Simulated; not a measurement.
# S2Si2Fe2, PBE0: a self-consistent calculation at fixed positions

Program: an electronic-structure code (development build), plane waves with its own PAW datasets. The cell is a known structure type with other elements put in, at an estimated volume. It was generated, and needn't be a real material.

## Input

Lengths are in Å, energies in eV and positions fractional. Keys for the starting density, mixing and convergence are left out.

```yaml
crystal:
  lattice:
    - [3.39946856, 0.0, 0.0]
    - [0.0, 3.39946856, 0.0]
    - [0.0, 0.0, 7.72650079]
  atoms:
    - { symbol: S, position: [0.0, 0.5, 0.622] }
    - { symbol: S, position: [0.5, 0.0, 0.378] }
    - { symbol: Si, position: [0.0, 0.0, 0.0] }
    - { symbol: Si, position: [0.5, 0.5, 0.0] }
    - { symbol: Fe, position: [0.0, 0.5, 0.2725], spin: 4.0 }
    - { symbol: Fe, position: [0.5, 0.0, 0.7275], spin: 4.0 }
kpoints:
  mp_grid: { grid: [3, 3, 1], shift: [0, 0, 0] }
magnetization:
  spin_polarized: true
scf:
  occupations: { method: fermi_dirac }
hamiltonian:
  pseudopotentials: { kind: paw }
  xc: pbe0
basis:
  ecutwfc: 420
```

## Result

The hybrid ran on the mesh above. Its free energy and density were then corrected to a 5×5×3 mesh, by adding the change that a PBE run showed between the two meshes.

- Free energy: -12036.4756 eV per cell, -2006.0793 eV per atom (its zero depends on the PAW datasets)
- Valence electrons: 52
- Spin: collinear
- Total spin moment of the cell: about 8.4 μB

Electrons near each atom are the smooth valence density's integral over a sphere (radii in Å: S 1.32, Si 1.40, Fe 1.40). The spheres may overlap, only waves up to 11 Å⁻¹ are summed, and the values aren't ionic charges. The spin moments are the program's own, from other spheres that don't overlap.

| Atom | Electrons | Spin moment, μB |
|---|---|---|
| S 1 | 5.37 | 0.19 |
| S 2 | 5.37 | 0.19 |
| Si 3 | 3.69 | 0.11 |
| Si 4 | 3.69 | 0.11 |
| Fe 5 | 15.23 | 3.59 |
| Fe 6 | 15.23 | 3.59 |

Long-wave Fourier components of the smooth valence density, as its integral over the cell times exp(-iG·r), in electrons:

| h k l | d, Å | Re | Im |
|---|---|---|---|
| 0 0 1 | 7.726 | -5.28 | 0.00 |
| 0 0 2 | 3.863 | -20.4 | 0.00 |
| 0 1 1 | 3.112 | 0.00 | 18.9 |
| 0 1 -1 | 3.112 | 0.00 | -18.9 |
| 1 0 1 | 3.112 | 0.00 | -18.9 |
| 1 0 -1 | 3.112 | 0.00 | 18.9 |
| 0 0 3 | 2.575 | 12.2 | 0.00 |
| 0 1 2 | 2.552 | 0.00 | -1.86 |
| 0 1 -2 | 2.552 | 0.00 | 1.86 |
| 1 0 2 | 2.552 | 0.00 | 1.86 |
| 1 0 -2 | 2.552 | 0.00 | -1.86 |
| 1 1 0 | 2.404 | -22.0 | 0.00 |
| 1 -1 0 | 2.404 | -22.0 | 0.00 |
| 1 1 1 | 2.295 | 5.18 | 0.02 |

A later search on this cell and these settings reached a state 10 meV per atom lower, so the state above isn't the ground state. A hybrid can settle in a wrong state on a partly filled d or f shell, so these values are doubtful.
